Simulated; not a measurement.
# Cu2Rh2F6, r2SCAN +U: a self-consistent calculation at fixed positions

Program: an electronic-structure code (development build), plane waves with its own PAW datasets. The cell is a known structure type with other elements put in, at an estimated volume. It was generated, and needn't be a real material.

## Input

Lengths are in Å, energies in eV and positions fractional. Keys for the starting density, mixing and convergence are left out.

```yaml
crystal:
  lattice:
    - [2.72611674, 4.72176882, 0.0]
    - [-2.72611674, 4.72176882, 0.0]
    - [0.0, 0.0, 4.56830015]
  atoms:
    - { symbol: Cu, position: [0.0, 0.0, 0.0], spin: 1.0 }
    - { symbol: Cu, position: [0.0, 0.0, 0.5], spin: 1.0 }
    - { symbol: Rh, position: [0.3333, 0.3334, 0.75], spin: 1.0 }
    - { symbol: Rh, position: [0.6666, 0.6667, 0.25], spin: 1.0 }
    - { symbol: F, position: [0.8569, 0.8569, 0.25] }
    - { symbol: F, position: [0.1431, 0.7138, 0.75] }
    - { symbol: F, position: [0.2862, 0.8569, 0.25] }
    - { symbol: F, position: [0.1431, 0.1431, 0.75] }
    - { symbol: F, position: [0.8569, 0.2862, 0.25] }
    - { symbol: F, position: [0.7138, 0.1431, 0.75] }
kpoints:
  mp_grid: { grid: [4, 4, 4], shift: [0.0, 0.0, 0.0] }
magnetization:
  spin_polarized: true
scf:
  occupations: { method: fermi_dirac }
  lower_state_search: "off"
hamiltonian:
  pseudopotentials: { kind: paw }
  xc: r2scan
  hubbard: { projectors: atomic, sites: [{ species: Cu, l: d, u_eff: 1.58 }] }
basis:
  ecutwfc: 500
```

## Result

- Free energy: -30931.9779 eV per cell, -3093.1978 eV per atom (its zero depends on the PAW datasets)
- Energy extrapolated to zero smearing: -30931.8951 eV per cell
- Valence electrons: 114
- k-points at the start of the run: 21
- Spin: collinear
- Total spin moment of the cell: about 2.1 μB

Electrons near each atom are the smooth valence density's integral over a sphere (radii in Å: Cu 1.40, Rh 1.40, F 0.96). The spheres may overlap, only waves up to 11 Å⁻¹ are summed, and the values aren't ionic charges. The spin moments are the program's own, from other spheres that don't overlap.

| Atom | Electrons | Spin moment, μB |
|---|---|---|
| Cu 1 | 21.90 | -0.34 |
| Cu 2 | 21.90 | -0.34 |
| Rh 3 | 17.22 | 0.90 |
| Rh 4 | 17.22 | 0.90 |
| F 5 | 7.02 | 0.04 |
| F 6 | 7.02 | 0.04 |
| F 7 | 7.02 | 0.04 |
| F 8 | 7.02 | 0.04 |
| F 9 | 7.02 | 0.04 |
| F 10 | 7.02 | 0.04 |

Long-wave Fourier components of the smooth valence density, as its integral over the cell times exp(-iG·r), in electrons:

| h k l | d, Å | Re | Im |
|---|---|---|---|
| 0 1 0 | 4.722 | 32.5 | 0.00 |
| 1 0 0 | 4.722 | 32.5 | 0.00 |
| 1 1 0 | 4.722 | 32.5 | 0.00 |
| 1 0 1 | 3.283 | 26.3 | 0.01 |
| 1 0 -1 | 3.283 | -26.3 | -0.01 |
| 0 1 1 | 3.283 | 26.3 | -0.01 |
| 0 1 -1 | 3.283 | -26.3 | 0.01 |
| 1 1 1 | 3.283 | -26.3 | 0.00 |
| 1 1 -1 | 3.283 | 26.3 | 0.00 |
| 1 -1 0 | 2.726 | 39.6 | 0.01 |
| 1 2 0 | 2.726 | 39.6 | -0.01 |
| 2 1 0 | 2.726 | 39.6 | 0.01 |
| 0 2 0 | 2.361 | 4.41 | 0.01 |
| 2 0 0 | 2.361 | 4.41 | -0.01 |

This state isn't known to be the ground state.
